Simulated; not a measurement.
# Fe5Se10Cu5, a composed functional: a self-consistent calculation at fixed positions

Program: an electronic-structure code (development build), plane waves with its own PAW datasets. The cell is a slab in vacuum. It was generated, and needn't be a real material.

## Input

Lengths are in Å, energies in eV and positions fractional. Keys for the starting density, mixing and convergence are left out.

```yaml
crystal:
  lattice:
    - [3.710857, 0.0, 0.0]
    - [-1.919649, 7.075838, 0.0]
    - [0.0, 0.0, 31.77911411]
  atoms:
    - { symbol: Fe, position: [0.059992, 0.530006, 0.32755917], spin: 4.0 }
    - { symbol: Fe, position: [0.702209, 0.620713, 0.42510393], spin: 4.0 }
    - { symbol: Fe, position: [0.212938, 0.74484, 0.53435263], spin: 4.0 }
    - { symbol: Fe, position: [0.758451, 0.795324, 0.62280672], spin: 4.0 }
    - { symbol: Fe, position: [0.304138, 0.807433, 0.73252873], spin: 4.0 }
    - { symbol: Se, position: [0.704083, 0.744299, 0.29564153] }
    - { symbol: Se, position: [0.207732, 0.811547, 0.38609724] }
    - { symbol: Se, position: [0.799166, 0.841889, 0.48512805] }
    - { symbol: Se, position: [0.280099, 0.95547, 0.59023673] }
    - { symbol: Se, position: [0.885793, 0.042647, 0.68076236] }
    - { symbol: Se, position: [0.988018, 0.30956, 0.26747127] }
    - { symbol: Se, position: [0.612809, 0.386274, 0.37329761] }
    - { symbol: Se, position: [0.114079, 0.499189, 0.47027224] }
    - { symbol: Se, position: [0.631287, 0.579438, 0.56534975] }
    - { symbol: Se, position: [0.197179, 0.625383, 0.66791202] }
    - { symbol: Cu, position: [0.84123, 0.022713, 0.28265364], spin: 1.0 }
    - { symbol: Cu, position: [0.419931, 0.084062, 0.37140586], spin: 1.0 }
    - { symbol: Cu, position: [0.93054, 0.178274, 0.48268692], spin: 1.0 }
    - { symbol: Cu, position: [0.465263, 0.226511, 0.58213188], spin: 1.0 }
    - { symbol: Cu, position: [0.97328, 0.353422, 0.67960826], spin: 1.0 }
kpoints:
  mp_grid: { grid: [5, 3, 1], shift: [0.0, 0.0, 0.0] }
magnetization:
  spin_polarized: true
scf:
  occupations: { method: cold, width: 0.0352 }
hamiltonian:
  pseudopotentials: { kind: paw }
  xc: { exchange: r2scan, correlation: pbesol }
efield:
  axis: 3
  dipole_correction: true
  amplitude: -0.284
basis:
  ecutwfc: 500
```

## Result

- Free energy: -110464.5319 eV per cell, -5523.2266 eV per atom (its zero depends on the PAW datasets)
- Energy extrapolated to zero smearing: -110464.5316 eV per cell
- Valence electrons: 335
- k-points at the start of the run: 8
- Spin: collinear

Electrons near each atom are the smooth valence density's integral over a sphere (radii in Å: Fe 1.40, Se 1.40, Cu 1.40). The spheres may overlap, only waves up to 11 Å⁻¹ are summed, and the values aren't ionic charges. The spin moments are the program's own, from other spheres that don't overlap.

| Atom | Electrons | Spin moment, μB |
|---|---|---|
| Fe 1 | 15.30 | 3.37 |
| Fe 2 | 15.48 | -3.46 |
| Fe 3 | 15.59 | 3.32 |
| Fe 4 | 15.55 | 3.23 |
| Fe 5 | 14.82 | -3.44 |
| Se 6 | 15.37 | 0.08 |
| Se 7 | 15.45 | -0.07 |
| Se 8 | 15.22 | 0.00 |
| Se 9 | 15.88 | 0.06 |
| Se 10 | 15.09 | 0.01 |
| Se 11 | 15.14 | 0.01 |
| Se 12 | 15.46 | 0.01 |
| Se 13 | 15.19 | -0.07 |
| Se 14 | 15.31 | 0.11 |
| Se 15 | 15.55 | 0.01 |
| Cu 16 | 19.11 | -0.04 |
| Cu 17 | 19.01 | -0.03 |
| Cu 18 | 18.34 | -0.01 |
| Cu 19 | 18.83 | 0.01 |
| Cu 20 | 18.97 | -0.01 |

Long-wave Fourier components of the smooth valence density, as its integral over the cell times exp(-iG·r), in electrons:

| h k l | d, Å | Re | Im |
|---|---|---|---|
| 0 0 1 | 31.779 | -214 | -12.9 |
| 0 0 2 | 15.890 | 0.33 | 0.21 |
| 0 0 3 | 10.593 | 76.4 | 17.7 |
| 0 0 4 | 7.945 | -8.24 | -10.2 |
| 0 1 0 | 7.076 | 3.33 | 31.0 |
| 0 1 1 | 6.907 | -12.3 | -17.7 |
| 0 1 -1 | 6.907 | 19.0 | -30.2 |
| 0 1 2 | 6.464 | -6.53 | -0.99 |
| 0 1 -2 | 6.464 | -14.1 | 21.9 |
| 0 0 5 | 6.356 | -41.1 | -8.26 |
| 0 1 3 | 5.884 | 11.6 | 12.1 |
| 0 1 -3 | 5.884 | -5.44 | -17.7 |
| 0 0 6 | 5.296 | 6.17 | 2.75 |
| 0 1 4 | 5.284 | 10.1 | -11.7 |

This state isn't known to be the ground state.
